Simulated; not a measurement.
# F6KAgCs2, a composed functional: a self-consistent calculation at fixed positions

Program: an electronic-structure code (development build), plane waves with its own PAW datasets. The cell is strained, with displaced atoms. It was generated, and needn't be a real material.

## Input

Lengths are in Å, energies in eV and positions fractional. Keys for the starting density, mixing and convergence are left out.

```yaml
crystal:
  lattice:
    - [-0.068728, 4.512671, 4.592148]
    - [4.542654, -0.062848, 4.586267]
    - [4.56125, 4.525386, -0.081443]
  atoms:
    - { symbol: F, position: [0.775046, 0.236814, 0.226412] }
    - { symbol: F, position: [0.231976, 0.769453, 0.229357] }
    - { symbol: F, position: [0.228297, 0.760065, 0.771772] }
    - { symbol: F, position: [0.763978, 0.228406, 0.791986] }
    - { symbol: F, position: [0.246701, 0.229591, 0.745963] }
    - { symbol: F, position: [0.78641, 0.771235, 0.207425] }
    - { symbol: K, position: [0.512354, 0.493602, 0.509397] }
    - { symbol: Ag, position: [0.018808, 0.010579, 0.988936] }
    - { symbol: Cs, position: [0.241572, 0.252902, 0.248789] }
    - { symbol: Cs, position: [0.740649, 0.753655, 0.759039] }
kpoints:
  mp_grid: { grid: [2, 2, 2], shift: [0, 0, 0] }
magnetization:
  spin_polarized: false
scf:
  occupations: { method: fermi_dirac }
hamiltonian:
  pseudopotentials: { kind: paw }
  xc:
    exchange: pbe
    correlation: pbe
    exx: { coeff: 0.156, omega: 0.244 }
basis:
  ecutwfc: 420
```

## Result

The hybrid ran on the mesh above. Its free energy and density were then corrected to a 4×4×4 mesh, by adding the change that a PBE run showed between the two meshes.

- Free energy: -25331.3930 eV per cell, -2533.1393 eV per atom (its zero depends on the PAW datasets)
- Valence electrons: 88
- k-points at the start of the run: 8
- Spin: not polarised

Electrons near each atom are the smooth valence density's integral over a sphere (radii in Å: F 0.96, K 1.40, Ag 1.40, Cs 1.40). The spheres may overlap, only waves up to 11 Å⁻¹ are summed, and the values aren't ionic charges.

| Atom | Electrons |
|---|---|
| F 1 | 6.68 |
| F 2 | 6.66 |
| F 3 | 6.68 |
| F 4 | 6.67 |
| F 5 | 6.69 |
| F 6 | 6.66 |
| K 7 | 7.94 |
| Ag 8 | 18.05 |
| Cs 9 | 6.69 |
| Cs 10 | 6.69 |

Long-wave Fourier components of the smooth valence density, as the integral over the cell of the density times exp(-iG·r), in electrons:

| h k l | d, Å | Re | Im |
|---|---|---|---|
| 0 0 1 | 5.341 | 15.4 | 1.58 |
| 1 0 0 | 5.322 | 13.8 | -1.51 |
| 0 1 0 | 5.313 | 13.4 | -1.31 |
| 1 1 1 | 5.217 | 13.4 | -1.17 |
| 1 1 0 | 4.629 | 24.3 | -1.90 |
| 0 1 1 | 4.585 | 24.2 | 1.29 |
| 1 0 1 | 4.550 | 24.8 | -0.84 |
| 1 0 -1 | 3.289 | 14.9 | 1.89 |
| 0 1 -1 | 3.272 | 15.1 | -0.30 |
| 1 -1 0 | 3.248 | 14.5 | -1.79 |
| 1 2 1 | 3.227 | 14.0 | -3.78 |
| 2 1 1 | 3.218 | 14.2 | -2.46 |
| 1 1 2 | 3.212 | 14.6 | 1.70 |
| 1 1 -1 | 2.809 | 7.37 | -1.93 |

This state isn't known to be the ground state.
